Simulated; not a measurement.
# Ho2F2Sc2, r2SCAN +U: a self-consistent calculation at fixed positions

Program: an electronic-structure code (development build), plane waves with its own PAW datasets. The cell is a known structure type with other elements put in, at an estimated volume. It was generated, and needn't be a real material.

## Input

Lengths are in Å, energies in eV and positions fractional. Keys for the starting density, mixing and convergence are left out.

```yaml
crystal:
  lattice:
    - [3.789742, 0.0, 0.0]
    - [0.0, 3.789742, 0.0]
    - [0.0, 0.0, 6.426889]
  atoms:
    - { symbol: Ho, position: [0.0, 0.5, 0.17] }
    - { symbol: Ho, position: [0.5, 0.0, 0.83] }
    - { symbol: F, position: [0.0, 0.0, 0.0] }
    - { symbol: F, position: [0.5, 0.5, 0.0] }
    - { symbol: Sc, position: [0.0, 0.5, 0.63] }
    - { symbol: Sc, position: [0.5, 0.0, 0.37] }
kpoints:
  mp_grid: { grid: [5, 5, 3], shift: [0.0, 0.0, 0.0] }
magnetization:
  spin_polarized: false
scf:
  occupations: { method: fermi_dirac }
hamiltonian:
  pseudopotentials: { kind: paw }
  xc: r2scan
  hubbard:
    projectors: all-electron-ortho-atomic
    sites: [{ species: Sc, l: d, u_eff: 7.6 }]
basis:
  ecutwfc: 500
```

## Result

- Free energy: -28546.8047 eV per cell, -4757.8008 eV per atom (its zero depends on the PAW datasets)
- Energy extrapolated to zero smearing: -28546.5007 eV per cell
- Valence electrons: 78
- k-points at the start of the run: 38 (the crystal's symmetry wasn't imposed)
- Spin: not polarised

Electrons near each atom are the smooth valence density's integral over a sphere (radii in Å: Ho 1.40, F 0.96, Sc 1.40). The spheres may overlap, only waves up to 11 Å⁻¹ are summed, and the values aren't ionic charges.

| Atom | Electrons |
|---|---|
| Ho 1 | 19.49 |
| Ho 2 | 19.49 |
| F 3 | 6.88 |
| F 4 | 6.88 |
| Sc 5 | 9.71 |
| Sc 6 | 9.71 |

Eigenvalues of the Hubbard occupation matrices (for one spin):

- Sc 5 3d: 0.03 0.04 0.04 0.12 0.63
- Sc 6 3d: 0.03 0.04 0.04 0.12 0.63

Long-wave Fourier components of the smooth valence density, as its integral over the cell times exp(-iG·r), in electrons:

| h k l | d, Å | Re | Im |
|---|---|---|---|
| 0 0 1 | 6.427 | 18.1 | 0.00 |
| 0 1 1 | 3.264 | 0.00 | 15.5 |
| 0 1 -1 | 3.264 | 0.00 | -15.5 |
| 1 0 1 | 3.264 | 0.00 | -15.5 |
| 1 0 -1 | 3.264 | 0.00 | 15.5 |
| 0 0 2 | 3.213 | -4.85 | 0.00 |
| 1 1 0 | 2.680 | -26.6 | 0.00 |
| 1 -1 0 | 2.680 | -26.6 | 0.00 |
| 1 1 1 | 2.473 | 5.46 | 0.00 |
| 1 1 -1 | 2.473 | 5.49 | 0.00 |
| 1 -1 1 | 2.473 | 5.46 | 0.00 |
| 1 -1 -1 | 2.473 | 5.49 | 0.00 |
| 0 1 2 | 2.451 | 0.00 | 29.9 |
| 0 1 -2 | 2.451 | 0.00 | -29.9 |

This state isn't known to be the ground state.
